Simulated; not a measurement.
# F6Ti2, PBE +U: a self-consistent calculation at fixed positions

Program: an electronic-structure code (development build), plane waves with its own PAW datasets. The cell matches entry 1540115 of the Crystallography Open Database, at 1.045 times its volume per atom.

## Input

Lengths are in Å, energies in eV and positions fractional. Keys for the starting density, mixing and convergence are left out.

```yaml
crystal:
  lattice:
    - [2.757247, 1.59189431, 4.61490017]
    - [-2.757247, 1.59189431, 4.61490017]
    - [0.0, -3.18379876, 4.61490017]
  atoms:
    - { symbol: F, position: [0.8103, 0.6897, 0.25] }
    - { symbol: F, position: [0.25, 0.8103, 0.6897] }
    - { symbol: F, position: [0.6897, 0.25, 0.8103] }
    - { symbol: F, position: [0.1897, 0.3103, 0.75] }
    - { symbol: F, position: [0.75, 0.1897, 0.3103] }
    - { symbol: F, position: [0.3103, 0.75, 0.1897] }
    - { symbol: Ti, position: [0.0, 0.0, 0.0] }
    - { symbol: Ti, position: [0.5, 0.5, 0.5] }
  symmetry: { detect: false, time_reversal: true }
kpoints:
  mp_grid: { grid: [4, 4, 4], shift: [0.5, 0.5, 0.5] }
magnetization:
  spin_polarized: true
scf:
  occupations: { method: fermi_dirac }
  lower_state_search: "off"
hamiltonian:
  pseudopotentials: { kind: paw }
  xc: pbe
  hubbard:
    projectors: all-electron-ortho-atomic
    sites: [{ species: Ti, l: d, u_eff: 3.28 }]
basis:
  ecutwfc: 420
```

## Result

- Free energy: -9855.9003 eV per cell, -1231.9875 eV per atom (its zero depends on the PAW datasets)
- Energy extrapolated to zero smearing: -9855.9003 eV per cell
- Valence electrons: 66
- k-points at the start of the run: 32
- Spin: collinear
- Total spin moment of the cell: about 2.0 μB

Electrons near each atom are the smooth valence density's integral over a sphere (radii in Å: F 0.96, Ti 1.40). The spheres may overlap, only waves up to 11 Å⁻¹ are summed, and the values aren't ionic charges. The spin moments are the program's own, from other spheres that don't overlap.

| Atom | Electrons | Spin moment, μB |
|---|---|---|
| F 1 | 6.76 | 0.00 |
| F 2 | 6.76 | 0.00 |
| F 3 | 6.76 | 0.00 |
| F 4 | 6.76 | 0.00 |
| F 5 | 6.76 | 0.00 |
| F 6 | 6.76 | 0.00 |
| Ti 7 | 11.28 | 0.73 |
| Ti 8 | 11.28 | 0.73 |

Long-wave Fourier components of the smooth valence density, as its integral over the cell times exp(-iG·r), in electrons:

| h k l | d, Å | Re | Im |
|---|---|---|---|
| 0 0 1 | 4.515 | 0.04 | 0.00 |
| 0 1 0 | 4.515 | -0.04 | 0.00 |
| 0 1 1 | 3.931 | 27.3 | 0.00 |
| 1 0 1 | 3.931 | 27.3 | 0.00 |
| 1 1 0 | 3.931 | 27.3 | 0.00 |
| 1 1 2 | 2.803 | 4.53 | 0.00 |
| 1 2 1 | 2.803 | 4.53 | 0.00 |
| 2 1 1 | 2.803 | 4.48 | 0.00 |
| 1 0 -1 | 2.757 | 1.40 | 0.00 |
| 0 1 -1 | 2.757 | 1.50 | 0.00 |
| 1 -1 0 | 2.757 | 1.40 | 0.00 |
| 2 1 2 | 2.395 | 0.18 | 0.00 |
| 2 2 1 | 2.395 | -0.18 | 0.00 |
| 0 1 2 | 2.367 | 13.5 | 0.00 |

This state isn't known to be the ground state.
